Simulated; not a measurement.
# BiRb2NdF6, revPBE: a self-consistent calculation at fixed positions

Program: an electronic-structure code (development build), plane waves with its own PAW datasets. The cell is a known structure type with other elements put in, at an estimated volume. It was generated, and needn't be a real material.

## Input

Lengths are in Å, energies in eV and positions fractional. Keys for the starting density, mixing and convergence are left out.

```yaml
crystal:
  lattice:
    - [0.0, 4.545767, 4.545767]
    - [4.545767, 0.0, 4.545767]
    - [4.545767, 4.545767, 0.0]
  atoms:
    - { symbol: Bi, position: [0.0, 0.0, 0.0] }
    - { symbol: Rb, position: [0.25, 0.25, 0.25] }
    - { symbol: Rb, position: [0.75, 0.75, 0.75] }
    - { symbol: Nd, position: [0.5, 0.5, 0.5] }
    - { symbol: F, position: [0.76, 0.24, 0.24] }
    - { symbol: F, position: [0.24, 0.76, 0.24] }
    - { symbol: F, position: [0.24, 0.76, 0.76] }
    - { symbol: F, position: [0.76, 0.24, 0.76] }
    - { symbol: F, position: [0.24, 0.24, 0.76] }
    - { symbol: F, position: [0.76, 0.76, 0.24] }
kpoints:
  mp_grid: { grid: [4, 4, 4], shift: [0.0, 0.0, 0.0] }
magnetization:
  spin_polarized: false
scf:
  occupations: { method: gaussian, width: 0.0383 }
  lower_state_search: "off"
hamiltonian:
  pseudopotentials: { kind: paw }
  xc: revpbe
basis:
  ecutwfc: 420
```

## Result

- Free energy: -31153.6067 eV per cell, -3115.3607 eV per atom (its zero depends on the PAW datasets)
- Energy extrapolated to zero smearing: -31153.5765 eV per cell
- Valence electrons: 89
- k-points at the start of the run: 8
- Spin: not polarised

Electrons near each atom are the smooth valence density's integral over a sphere (radii in Å: Bi 1.40, Rb 1.40, Nd 1.40, F 0.96). The spheres may overlap, only waves up to 11 Å⁻¹ are summed, and the values aren't ionic charges.

| Atom | Electrons |
|---|---|
| Bi 1 | 12.94 |
| Rb 2 | 7.47 |
| Rb 3 | 7.47 |
| Nd 4 | 11.68 |
| F 5 | 6.74 |
| F 6 | 6.74 |
| F 7 | 6.74 |
| F 8 | 6.74 |
| F 9 | 6.74 |
| F 10 | 6.74 |

Long-wave Fourier components of the smooth valence density, as its integral over the cell times exp(-iG·r), in electrons:

| h k l | d, Å | Re | Im |
|---|---|---|---|
| 0 0 1 | 5.249 | 3.62 | 0.00 |
| 0 1 0 | 5.249 | 3.62 | 0.00 |
| 1 0 0 | 5.249 | 3.62 | 0.00 |
| 1 1 1 | 5.249 | 3.62 | 0.00 |
| 0 1 1 | 4.546 | 21.1 | 0.00 |
| 1 0 1 | 4.546 | 21.1 | 0.00 |
| 1 1 0 | 4.546 | 21.1 | 0.00 |
| 0 1 -1 | 3.214 | 13.5 | 0.00 |
| 1 0 -1 | 3.214 | 13.5 | 0.00 |
| 1 1 2 | 3.214 | 13.5 | 0.00 |
| 1 2 1 | 3.214 | 13.5 | 0.00 |
| 1 -1 0 | 3.214 | 13.5 | 0.00 |
| 2 1 1 | 3.214 | 13.5 | 0.00 |
| 0 1 2 | 2.741 | 0.47 | 0.00 |

A later search on this cell and these settings reached a state 1.5 meV per atom lower, so the state above isn't the ground state.
